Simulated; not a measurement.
# Cr4B2, PBE: a self-consistent calculation at fixed positions

Program: an electronic-structure code (development build), plane waves with its own PAW datasets. The cell matches entry 1009055 of the Crystallography Open Database, at 0.979 times its volume per atom.

## Input

Lengths are in Å, energies in eV and positions fractional. Keys for the starting density, mixing and convergence are left out.

```yaml
crystal:
  lattice:
    - [-2.574226, 2.574226, 2.142789]
    - [2.574226, -2.574226, 2.142789]
    - [2.574226, 2.574226, -2.142789]
  atoms:
    - { symbol: Cr, position: [0.667, 0.167, 0.834] }
    - { symbol: Cr, position: [0.167, 0.333, 0.5] }
    - { symbol: Cr, position: [0.333, 0.833, 0.166] }
    - { symbol: Cr, position: [0.833, 0.667, 0.5] }
    - { symbol: B, position: [0.25, 0.25, 0.0] }
    - { symbol: B, position: [0.75, 0.75, 0.0] }
kpoints:
  mp_grid: { grid: [6, 6, 5], shift: [0.0, 0.0, 0.0] }
magnetization:
  spin_polarized: false
scf:
  occupations: { method: gaussian, width: 0.1431 }
  lower_state_search: "off"
hamiltonian:
  pseudopotentials: { kind: paw }
  xc: pbe
basis:
  ecutwfc: 420
```

## Result

- Free energy: -13825.1196 eV per cell, -2304.1866 eV per atom (its zero depends on the PAW datasets)
- Energy extrapolated to zero smearing: -13825.0957 eV per cell
- Valence electrons: 62
- k-points at the start of the run: 55
- Spin: not polarised

Electrons near each atom are the smooth valence density's integral over a sphere (radii in Å: Cr 1.40, B 1.15). The spheres may overlap, only waves up to 11 Å⁻¹ are summed, and the values aren't ionic charges.

| Atom | Electrons |
|---|---|
| Cr 1 | 14.15 |
| Cr 2 | 14.15 |
| Cr 3 | 14.15 |
| Cr 4 | 14.15 |
| B 5 | 3.26 |
| B 6 | 3.26 |

Long-wave Fourier components of the smooth valence density, as its integral over the cell times exp(-iG·r), in electrons:

| h k l | d, Å | Re | Im |
|---|---|---|---|
| 0 0 1 | 3.640 | -6.94 | 0.00 |
| 1 -1 0 | 3.640 | -6.94 | 0.00 |
| 1 -1 1 | 2.574 | -14.8 | 0.00 |
| 1 -1 -1 | 2.574 | -14.8 | 0.00 |
| 1 1 -1 | 2.143 | 26.7 | 0.00 |
| 0 1 1 | 2.028 | 19.8 | 0.00 |
| 0 1 -2 | 2.028 | -19.8 | 0.00 |
| 1 0 1 | 2.028 | -19.8 | 0.00 |
| 1 0 -2 | 2.028 | 19.8 | 0.00 |
| 1 -2 0 | 2.028 | -19.8 | 0.00 |
| 1 -2 1 | 2.028 | 19.8 | 0.00 |
| 2 -1 0 | 2.028 | 19.8 | 0.00 |
| 2 -1 -1 | 2.028 | -19.8 | 0.00 |
| 0 2 -1 | 1.847 | -6.68 | 0.00 |

This state isn't known to be the ground state.
